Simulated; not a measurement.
# ScF3Co, HSE06: a self-consistent calculation at fixed positions

Program: an electronic-structure code (development build), plane waves with its own PAW datasets. The cell is a known structure type with other elements put in, then strained and with its atoms displaced. It was generated, and needn't be a real material.

## Input

Lengths are in Å, energies in eV and positions fractional. Keys for the starting density, mixing and convergence are left out.

```yaml
crystal:
  lattice:
    - [3.888569, 0.021832, -0.028192]
    - [0.021832, 3.895136, -0.056819]
    - [-0.028192, -0.056819, 3.861995]
  atoms:
    - { symbol: Sc, position: [0.973535, 0.999324, 0.011295] }
    - { symbol: F, position: [0.038091, 0.478443, 0.493675] }
    - { symbol: F, position: [0.501273, 0.014539, 0.474507] }
    - { symbol: F, position: [0.46708, 0.495004, 0.985527] }
    - { symbol: Co, position: [0.507741, 0.53835, 0.50322], spin: 3.0 }
kpoints:
  mp_grid: { grid: [3, 3, 3], shift: [0, 0, 0] }
magnetization:
  spin_polarized: true
scf:
  occupations: { method: fermi_dirac }
hamiltonian:
  pseudopotentials: { kind: paw }
  xc: hse06
basis:
  ecutwfc: 420
```

## Result

The hybrid ran on the mesh above. Its free energy and density were then corrected to a 5×5×5 mesh, by adding the change that a PBE run showed between the two meshes.

- Free energy: -9685.2839 eV per cell, -1937.0568 eV per atom (its zero depends on the PAW datasets)
- Valence electrons: 49
- k-points at the start of the run: 14
- Spin: collinear
- Total spin moment of the cell: about 1.1 μB

Electrons near each atom are the smooth valence density's integral over a sphere (radii in Å: Sc 1.40, F 0.96, Co 1.39). The spheres may overlap, only waves up to 11 Å⁻¹ are summed, and the values aren't ionic charges. The spin moments are the program's own, from other spheres that don't overlap.

| Atom | Electrons | Spin moment, μB |
|---|---|---|
| Sc 1 | 9.22 | -0.87 |
| F 2 | 6.81 | 0.04 |
| F 3 | 6.81 | 0.03 |
| F 4 | 6.80 | 0.04 |
| Co 5 | 17.60 | 1.99 |

Long-wave Fourier components of the smooth valence density, as its integral over the cell times exp(-iG·r), in electrons:

| h k l | d, Å | Re | Im |
|---|---|---|---|
| 0 1 0 | 3.894 | -12.1 | 1.84 |
| 1 0 0 | 3.888 | -12.8 | -0.68 |
| 0 0 1 | 3.861 | -12.6 | -0.91 |
| 0 1 -1 | 2.782 | 12.8 | -0.08 |
| 1 1 0 | 2.766 | 12.2 | -0.17 |
| 1 0 -1 | 2.759 | 12.7 | 0.98 |
| 1 -1 0 | 2.736 | 12.8 | 5.67 |
| 1 0 1 | 2.720 | 12.8 | -0.02 |
| 0 1 1 | 2.702 | 12.3 | -3.61 |
| 1 1 -1 | 2.282 | 7.74 | 2.93 |
| 1 -1 1 | 2.244 | 7.18 | -0.59 |
| 1 -1 -1 | 2.221 | 7.32 | -2.90 |
| 1 1 1 | 2.216 | 7.79 | 5.14 |
| 0 2 0 | 1.947 | 24.1 | -3.83 |

This state isn't known to be the ground state. A hybrid can settle in a wrong state on a partly filled d or f shell, so these values are doubtful.
